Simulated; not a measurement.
# Sn3Ni2Zn3, PBE: a self-consistent calculation at fixed positions

Program: an electronic-structure code (development build), plane waves with its own PAW datasets. The cell is a crystal's, with a point defect. It was generated, and needn't be a real material.

## Input

Lengths are in Å, energies in eV and positions fractional. Keys for the starting density, mixing and convergence are left out.

```yaml
crystal:
  lattice:
    - [3.297753, 5.847758, -0.059036]
    - [-3.370746, 5.889901, 0.037224]
    - [-0.047128, -0.006165, 3.361611]
  atoms:
    - { symbol: Sn, position: [0.751713, 0.261367, 0.542627] }
    - { symbol: Sn, position: [0.252682, 0.00389, 0.467528] }
    - { symbol: Sn, position: [0.988951, 0.738379, 0.496134] }
    - { symbol: Ni, position: [0.331122, 0.331627, 0.527936] }
    - { symbol: Zn, position: [0.400492, 0.610841, 0.983404] }
    - { symbol: Zn, position: [0.585498, 0.008177, 0.976629] }
    - { symbol: Zn, position: [0.999156, 0.386725, 0.975248] }
    - { symbol: Ni, position: [0.998852, 0.013051, 0.995486] }
kpoints:
  mp_grid: { grid: [3, 3, 5], shift: [0.0, 0.5, 0.5] }
magnetization:
  spin_polarized: false
scf:
  occupations: { method: fermi_dirac }
  lower_state_search: "off"
hamiltonian:
  pseudopotentials: { kind: paw }
  xc: pbe
basis:
  ecutwfc: 420
```

## Result

- Free energy: -39706.5971 eV per cell, -4963.3246 eV per atom (its zero depends on the PAW datasets)
- Energy extrapolated to zero smearing: -39706.5274 eV per cell
- Valence electrons: 114
- k-points at the start of the run: 23
- Spin: not polarised

Electrons near each atom are the smooth valence density's integral over a sphere (radii in Å: Sn 1.40, Ni 1.38, Zn 1.40). The spheres may overlap, only waves up to 11 Å⁻¹ are summed, and the values aren't ionic charges.

| Atom | Electrons |
|---|---|
| Sn 1 | 12.65 |
| Sn 2 | 12.62 |
| Sn 3 | 12.48 |
| Ni 4 | 17.76 |
| Zn 5 | 11.24 |
| Zn 6 | 11.28 |
| Zn 7 | 11.41 |
| Ni 8 | 18.58 |

Long-wave Fourier components of the smooth valence density, as its integral over the cell times exp(-iG·r), in electrons:

| h k l | d, Å | Re | Im |
|---|---|---|---|
| 1 1 0 | 5.868 | 11.2 | 10.0 |
| 0 1 0 | 5.828 | 12.8 | -16.8 |
| 1 0 0 | 5.765 | 13.0 | -14.3 |
| 1 2 0 | 3.393 | 5.57 | -1.06 |
| 0 0 1 | 3.361 | 0.50 | 6.91 |
| 2 1 0 | 3.356 | 8.33 | -0.97 |
| 1 -1 0 | 3.333 | 7.37 | 1.60 |
| 0 1 1 | 2.941 | 13.7 | 6.89 |
| 1 0 -1 | 2.938 | 8.36 | 12.0 |
| 2 2 0 | 2.934 | 12.0 | -17.6 |
| 1 1 -1 | 2.921 | 12.4 | -13.4 |
| 0 2 0 | 2.914 | 9.42 | 8.00 |
| 1 1 1 | 2.911 | 6.43 | -12.9 |
| 0 1 -1 | 2.883 | 4.28 | 12.7 |

This state isn't known to be the ground state.
